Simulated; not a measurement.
# Co2N4C2, r2SCAN: a self-consistent calculation at fixed positions

Program: an electronic-structure code (development build), plane waves with its own PAW datasets. The cell matches entry 4307548 of the Crystallography Open Database, at 1.040 times its volume per atom.

## Input

Lengths are in Å, energies in eV and positions fractional. Keys for the starting density, mixing and convergence are left out.

```yaml
crystal:
  lattice:
    - [1.627834, 2.819488, 0.0]
    - [-1.627834, 2.819488, 0.0]
    - [0.0, 0.0, 9.515093]
  atoms:
    - { symbol: Co, position: [0.0, 0.0, 0.5] }
    - { symbol: Co, position: [0.0, 0.0, 0.0] }
    - { symbol: "N", position: [0.6667, 0.6666, 0.3805] }
    - { symbol: "N", position: [0.3334, 0.3333, 0.8805] }
    - { symbol: "N", position: [0.6667, 0.6666, 0.1195] }
    - { symbol: "N", position: [0.3333, 0.3333, 0.6195] }
    - { symbol: C, position: [0.6667, 0.6666, 0.25] }
    - { symbol: C, position: [0.3334, 0.3333, 0.75] }
kpoints:
  mp_grid: { grid: [6, 6, 2], shift: [0.0, 0.0, 0.5] }
magnetization:
  spin_polarized: false
scf:
  occupations: { method: fermi_dirac, width: 0.1243 }
  lower_state_search: "off"
hamiltonian:
  pseudopotentials: { kind: paw }
  xc: r2scan
basis:
  ecutwfc: 500
```

## Result

- Free energy: -12302.7085 eV per cell, -1537.8386 eV per atom (its zero depends on the PAW datasets)
- Energy extrapolated to zero smearing: -12302.5913 eV per cell
- Valence electrons: 62
- k-points at the start of the run: 36
- Spin: not polarised

Electrons near each atom are the smooth valence density's integral over a sphere (radii in Å: Co 1.39, N 1.02, C 1.06). The spheres may overlap, only waves up to 11 Å⁻¹ are summed, and the values aren't ionic charges.

| Atom | Electrons |
|---|---|
| Co 1 | 16.35 |
| Co 2 | 16.35 |
| N 3 | 5.30 |
| N 4 | 5.30 |
| N 5 | 5.30 |
| N 6 | 5.30 |
| C 7 | 5.13 |
| C 8 | 5.13 |

Long-wave Fourier components of the smooth valence density, as the integral over the cell of the density times exp(-iG·r), in electrons:

| h k l | d, Å | Re | Im |
|---|---|---|---|
| 0 0 2 | 4.758 | 24.7 | 0.00 |
| 0 1 0 | 2.820 | 15.8 | 0.00 |
| 1 0 0 | 2.820 | 15.8 | 0.00 |
| 1 1 0 | 2.820 | 15.8 | 0.00 |
| 0 1 1 | 2.703 | 10.6 | 0.00 |
| 0 1 -1 | 2.703 | -10.6 | 0.00 |
| 1 0 1 | 2.703 | 10.6 | 0.00 |
| 1 0 -1 | 2.703 | -10.6 | 0.00 |
| 1 1 1 | 2.703 | -10.6 | 0.00 |
| 1 1 -1 | 2.703 | 10.6 | 0.00 |
| 0 1 2 | 2.425 | 23.4 | 0.00 |
| 0 1 -2 | 2.425 | 23.4 | 0.00 |
| 1 0 2 | 2.425 | 23.4 | 0.00 |
| 1 0 -2 | 2.425 | 23.4 | 0.00 |

This state isn't known to be the ground state. Spin polarisation was switched off, and a magnetic state may lie much lower.
